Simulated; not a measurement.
# FeSnAg2S4, a composed functional: a self-consistent calculation at fixed positions

Program: an electronic-structure code (development build), plane waves with its own PAW datasets. The cell is disordered. It was generated, and needn't be a real material.

## Input

Lengths are in Å, energies in eV and positions fractional. Keys for the starting density, mixing and convergence are left out.

```yaml
crystal:
  lattice:
    - [5.337705, -0.25005, 0.056981]
    - [-0.147095, 6.004818, -0.13041]
    - [-0.242335, 0.948224, 6.256779]
  atoms:
    - { symbol: Fe, position: [0.349013, 0.710472, 0.840899] }
    - { symbol: Sn, position: [0.263585, 0.189207, 0.601914] }
    - { symbol: Ag, position: [0.501442, 0.188023, 0.076009] }
    - { symbol: Ag, position: [0.616232, 0.593473, 0.368669] }
    - { symbol: S, position: [0.88243, 0.429611, 0.783565] }
    - { symbol: S, position: [0.748437, 0.045931, 0.496378] }
    - { symbol: S, position: [0.072261, 0.885247, 0.244745] }
    - { symbol: S, position: [0.076116, 0.448019, 0.184879] }
kpoints:
  mp_grid: { grid: [4, 3, 3], shift: [0.5, 0.0, 0.0] }
magnetization:
  spin_polarized: false
scf:
  occupations: { method: gaussian, width: 0.1735 }
  lower_state_search: "off"
hamiltonian:
  pseudopotentials: { kind: paw }
  xc: { exchange: r2scan, correlation: pbesol }
basis:
  ecutwfc: 500
```

## Result

- Free energy: -29388.6600 eV per cell, -3673.5825 eV per atom (its zero depends on the PAW datasets)
- Energy extrapolated to zero smearing: -29388.6121 eV per cell
- Valence electrons: 92
- k-points at the start of the run: 18
- Spin: not polarised

Electrons near each atom are the smooth valence density's integral over a sphere (radii in Å: Fe 1.40, Sn 1.40, Ag 1.40, S 1.32). The spheres may overlap, only waves up to 11 Å⁻¹ are summed, and the values aren't ionic charges.

| Atom | Electrons |
|---|---|
| Fe 1 | 14.73 |
| Sn 2 | 11.91 |
| Ag 3 | 17.78 |
| Ag 4 | 17.77 |
| S 5 | 5.04 |
| S 6 | 5.08 |
| S 7 | 4.99 |
| S 8 | 4.99 |

Long-wave Fourier components of the smooth valence density, as its integral over the cell times exp(-iG·r), in electrons:

| h k l | d, Å | Re | Im |
|---|---|---|---|
| 0 0 1 | 6.278 | 0.04 | -5.76 |
| 0 1 0 | 5.944 | -7.42 | -5.05 |
| 1 0 0 | 5.328 | -26.1 | -7.92 |
| 0 1 1 | 4.619 | 0.80 | -0.43 |
| 1 0 -1 | 4.115 | -23.5 | -13.1 |
| 1 -1 0 | 4.108 | 3.56 | -8.90 |
| 0 1 -1 | 4.066 | 5.53 | -6.53 |
| 1 0 1 | 4.012 | 9.43 | -3.86 |
| 1 1 0 | 3.841 | 0.43 | -6.29 |
| 1 -1 -1 | 3.621 | -13.1 | 7.50 |
| 1 1 1 | 3.373 | 9.35 | 19.3 |
| 1 -1 1 | 3.280 | -36.5 | -15.2 |
| 1 1 -1 | 3.187 | -1.26 | 13.2 |
| 0 0 2 | 3.139 | -0.32 | 4.04 |

This state isn't known to be the ground state.
